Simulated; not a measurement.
# AuDy2Si4Al6, r2SCAN: a self-consistent calculation at fixed positions

Program: an electronic-structure code (development build), plane waves with its own PAW datasets. The cell is a slab in vacuum. It was generated, and needn't be a real material.

## Input

Lengths are in Å, energies in eV and positions fractional. Keys for the starting density, mixing and convergence are left out.

```yaml
crystal:
  lattice:
    - [16.997624, 0.0, 0.0]
    - [-0.724985, -7.288332, 0.0]
    - [0.0, 0.0, 18.90108831]
  atoms:
    - { symbol: Au, position: [0.986308, 0.518659, 0.55029045] }
    - { symbol: Dy, position: [0.301591, 0.74874, 0.47920392] }
    - { symbol: Dy, position: [0.69006, 0.809303, 0.51795909] }
    - { symbol: Si, position: [0.391558, 0.065169, 0.49171533] }
    - { symbol: Si, position: [0.593059, 0.472058, 0.51083612] }
    - { symbol: Si, position: [0.207429, 0.361685, 0.46598103] }
    - { symbol: Si, position: [0.792683, 0.146933, 0.52699872] }
    - { symbol: Al, position: [0.044749, 0.35303, 0.44970956] }
    - { symbol: Al, position: [0.953776, 0.18209, 0.54157334] }
    - { symbol: Al, position: [0.148078, 0.026093, 0.4615855] }
    - { symbol: Al, position: [0.825787, 0.475716, 0.5414987] }
    - { symbol: Al, position: [0.446036, 0.410277, 0.48776763] }
    - { symbol: Al, position: [0.55113, 0.096224, 0.5060044] }
kpoints:
  mp_grid: { grid: [1, 3, 1], shift: [0.5, 0.0, 0.0] }
magnetization:
  spin_polarized: false
scf:
  occupations: { method: fermi_dirac }
hamiltonian:
  pseudopotentials: { kind: paw }
  xc: r2scan
efield:
  axis: 3
  dipole_correction: true
basis:
  ecutwfc: 500
```

## Result

- Free energy: -40173.2558 eV per cell, -3090.2504 eV per atom (its zero depends on the PAW datasets)
- Energy extrapolated to zero smearing: -40172.7822 eV per cell
- Valence electrons: 93
- k-points at the start of the run: 2
- Spin: not polarised

Electrons near each atom are the smooth valence density's integral over a sphere (radii in Å: Au 1.40, Dy 1.40, Si 1.40, Al 1.40). The spheres may overlap, only waves up to 11 Å⁻¹ are summed, and the values aren't ionic charges.

| Atom | Electrons |
|---|---|
| Au 1 | 17.85 |
| Dy 2 | 17.76 |
| Dy 3 | 17.74 |
| Si 4 | 3.05 |
| Si 5 | 2.98 |
| Si 6 | 2.90 |
| Si 7 | 3.04 |
| Al 8 | 1.85 |
| Al 9 | 1.87 |
| Al 10 | 1.67 |
| Al 11 | 1.80 |
| Al 12 | 1.79 |
| Al 13 | 1.70 |

Long-wave Fourier components of the smooth valence density, as its integral over the cell times exp(-iG·r), in electrons:

| h k l | d, Å | Re | Im |
|---|---|---|---|
| 0 0 1 | 18.901 | -89.0 | 5.18 |
| 1 0 0 | 16.914 | 4.11 | 1.21 |
| 1 0 1 | 12.604 | -11.1 | 4.32 |
| 1 0 -1 | 12.604 | 5.29 | -6.68 |
| 0 0 2 | 9.450 | 78.3 | -9.49 |
| 2 0 0 | 8.457 | -8.51 | 1.60 |
| 1 0 2 | 8.250 | 14.8 | -8.98 |
| 1 0 -2 | 8.250 | -15.3 | 11.2 |
| 2 0 1 | 7.720 | 9.15 | 4.13 |
| 2 0 -1 | 7.720 | 9.14 | -7.02 |
| 0 1 0 | 7.288 | -11.8 | 22.2 |
| 1 -1 0 | 6.948 | -20.1 | 14.2 |
| 0 1 1 | 6.800 | 10.3 | -26.7 |
| 0 1 -1 | 6.800 | 11.0 | -17.9 |

This state isn't known to be the ground state.
